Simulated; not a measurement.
# RuAs, PBE: a self-consistent calculation at fixed positions

Program: an electronic-structure code (development build), plane waves with its own PAW datasets. The cell is a known structure type with other elements put in, then strained and with its atoms displaced. It was generated, and needn't be a real material.

## Input

Lengths are in Å, energies in eV and positions fractional. Keys for the starting density, mixing and convergence are left out.

```yaml
crystal:
  lattice:
    - [3.286414, -0.02472, 0.018036]
    - [-0.02472, 3.297908, -0.028841]
    - [0.018036, -0.028841, 3.452546]
  atoms:
    - { symbol: Ru, position: [0.500468, 0.453543, 0.502267] }
    - { symbol: As, position: [0.97025, 0.102499, 0.944504] }
kpoints:
  mp_grid: { grid: [6, 6, 5], shift: [0.0, 0.5, 0.0] }
magnetization:
  spin_polarized: false
scf:
  occupations: { method: fermi_dirac }
  lower_state_search: "off"
hamiltonian:
  pseudopotentials: { kind: paw }
  xc: pbe
basis:
  ecutwfc: 420
```

## Result

- Free energy: -10734.0521 eV per cell, -5367.0260 eV per atom (its zero depends on the PAW datasets)
- Energy extrapolated to zero smearing: -10734.0119 eV per cell
- Valence electrons: 31
- k-points at the start of the run: 90
- Spin: not polarised

Electrons near each atom are the smooth valence density's integral over a sphere (radii in Å: Ru 1.40, As 1.40). The spheres may overlap, only waves up to 11 Å⁻¹ are summed, and the values aren't ionic charges.

| Atom | Electrons |
|---|---|
| Ru 1 | 14.89 |
| As 2 | 13.97 |

Long-wave Fourier components of the smooth valence density, as its integral over the cell times exp(-iG·r), in electrons:

| h k l | d, Å | Re | Im |
|---|---|---|---|
| 0 0 1 | 3.452 | -0.59 | 3.90 |
| 0 1 0 | 3.297 | -1.50 | -9.42 |
| 1 0 0 | 3.286 | -0.03 | 2.01 |
| 0 1 -1 | 2.405 | 11.8 | -4.72 |
| 1 0 1 | 2.393 | 14.7 | 4.13 |
| 1 0 -1 | 2.368 | 15.6 | -1.24 |
| 0 1 1 | 2.364 | 15.1 | -0.39 |
| 1 -1 0 | 2.345 | 12.6 | 3.92 |
| 1 1 0 | 2.310 | 14.2 | -1.52 |
| 1 -1 1 | 1.958 | -2.64 | 8.13 |
| 1 1 -1 | 1.924 | -0.42 | -6.54 |
| 1 -1 -1 | 1.922 | 0.87 | 4.67 |
| 1 1 1 | 1.916 | 1.61 | -2.21 |
| 0 0 2 | 1.726 | 8.99 | 3.77 |

This state isn't known to be the ground state.
